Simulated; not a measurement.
# B7C2O2Cl12, r2SCAN: a self-consistent calculation at fixed positions

Program: an electronic-structure code (development build), plane waves with its own PAW datasets. The cell is a crystal's, with a point defect. It was generated, and needn't be a real material.

## Input

Lengths are in Å, energies in eV and positions fractional. Keys for the starting density, mixing and convergence are left out.

```yaml
crystal:
  lattice:
    - [5.33618, 3.401603, 9.829296]
    - [-5.619848, 3.272823, 2.654657]
    - [-0.054459, -6.410298, 2.362308]
  atoms:
    - { symbol: B, position: [0.148256, 0.151912, 0.153011] }
    - { symbol: B, position: [0.649742, 0.649425, 0.654136] }
    - { symbol: B, position: [0.658724, 0.659697, 0.403514] }
    - { symbol: B, position: [0.033122, 0.289029, 0.283113] }
    - { symbol: B, position: [0.533727, 0.783824, 0.788892] }
    - { symbol: B, position: [0.158575, 0.910583, 0.16588] }
    - { symbol: B, position: [0.659983, 0.40847, 0.66136] }
    - { symbol: C, position: [0.251413, 0.253077, 0.253959] }
    - { symbol: C, position: [0.750773, 0.755027, 0.75066] }
    - { symbol: O, position: [0.323378, 0.325552, 0.324462] }
    - { symbol: O, position: [0.822969, 0.823219, 0.825128] }
    - { symbol: Cl, position: [0.056698, 0.059931, 0.736155] }
    - { symbol: Cl, position: [0.558144, 0.56149, 0.240269] }
    - { symbol: Cl, position: [0.399654, 0.719228, 0.717589] }
    - { symbol: Cl, position: [0.898269, 0.220043, 0.217723] }
    - { symbol: Cl, position: [0.060477, 0.738329, 0.059534] }
    - { symbol: Cl, position: [0.561768, 0.237914, 0.554132] }
    - { symbol: Cl, position: [0.269275, 0.268733, 0.812859] }
    - { symbol: Cl, position: [0.768959, 0.765072, 0.316434] }
    - { symbol: Cl, position: [0.040186, 0.497345, 0.496789] }
    - { symbol: Cl, position: [0.538979, 0.99294, 0.993632] }
    - { symbol: Cl, position: [0.267603, 0.814344, 0.26829] }
    - { symbol: Cl, position: [0.770028, 0.312878, 0.764843] }
kpoints:
  mp_grid: { grid: [2, 3, 3], shift: [0.0, 0.5, 0.5] }
magnetization:
  spin_polarized: false
scf:
  occupations: { method: fermi_dirac, width: 0.0196 }
  lower_state_search: "off"
hamiltonian:
  pseudopotentials: { kind: paw }
  xc: r2scan
total_charge: -1
basis:
  ecutwfc: 500
```

## Result

- Free energy: -15745.3350 eV per cell, -684.5798 eV per atom (its zero depends on the PAW datasets)
- Energy extrapolated to zero smearing: -15745.3298 eV per cell
- Valence electrons: 126
- k-points at the start of the run: 10
- Spin: not polarised

Electrons near each atom are the smooth valence density's integral over a sphere (radii in Å: B 1.15, C 1.06, O 0.95, Cl 1.28). The spheres may overlap, only waves up to 11 Å⁻¹ are summed, and the values aren't ionic charges.

| Atom | Electrons |
|---|---|
| B 1 | 3.36 |
| B 2 | 3.87 |
| B 3 | 3.50 |
| B 4 | 3.48 |
| B 5 | 3.55 |
| B 6 | 3.54 |
| B 7 | 3.54 |
| C 8 | 5.39 |
| C 9 | 5.43 |
| O 10 | 6.15 |
| O 11 | 6.15 |
| Cl 12 | 6.10 |
| Cl 13 | 6.43 |
| Cl 14 | 6.40 |
| Cl 15 | 6.41 |
| Cl 16 | 6.38 |
| Cl 17 | 6.38 |
| Cl 18 | 6.10 |
| Cl 19 | 6.40 |
| Cl 20 | 6.37 |
| Cl 21 | 6.42 |
| Cl 22 | 6.46 |
| Cl 23 | 6.45 |

Long-wave Fourier components of the smooth valence density, as its integral over the cell times exp(-iG·r), in electrons:

| h k l | d, Å | Re | Im |
|---|---|---|---|
| 1 0 0 | 11.634 | -1.24 | 2.25 |
| 0 1 0 | 6.669 | -1.40 | 2.06 |
| 0 0 1 | 6.511 | -2.49 | -0.79 |
| 1 1 0 | 6.044 | -5.27 | -9.49 |
| 2 0 0 | 5.817 | -5.08 | -8.87 |
| 1 0 1 | 5.788 | -8.33 | -10.2 |
| 1 0 -1 | 5.581 | 17.5 | 1.91 |
| 0 1 -1 | 5.578 | 17.4 | 2.00 |
| 1 -1 0 | 5.558 | 15.7 | 0.38 |
| 1 1 -1 | 5.120 | 1.32 | 1.31 |
| 1 -1 1 | 4.945 | -2.23 | -0.21 |
| 2 1 0 | 4.611 | 2.84 | 0.55 |
| 2 0 1 | 4.433 | -0.28 | 2.24 |
| 2 0 -1 | 4.249 | 1.97 | 1.37 |

This state isn't known to be the ground state.
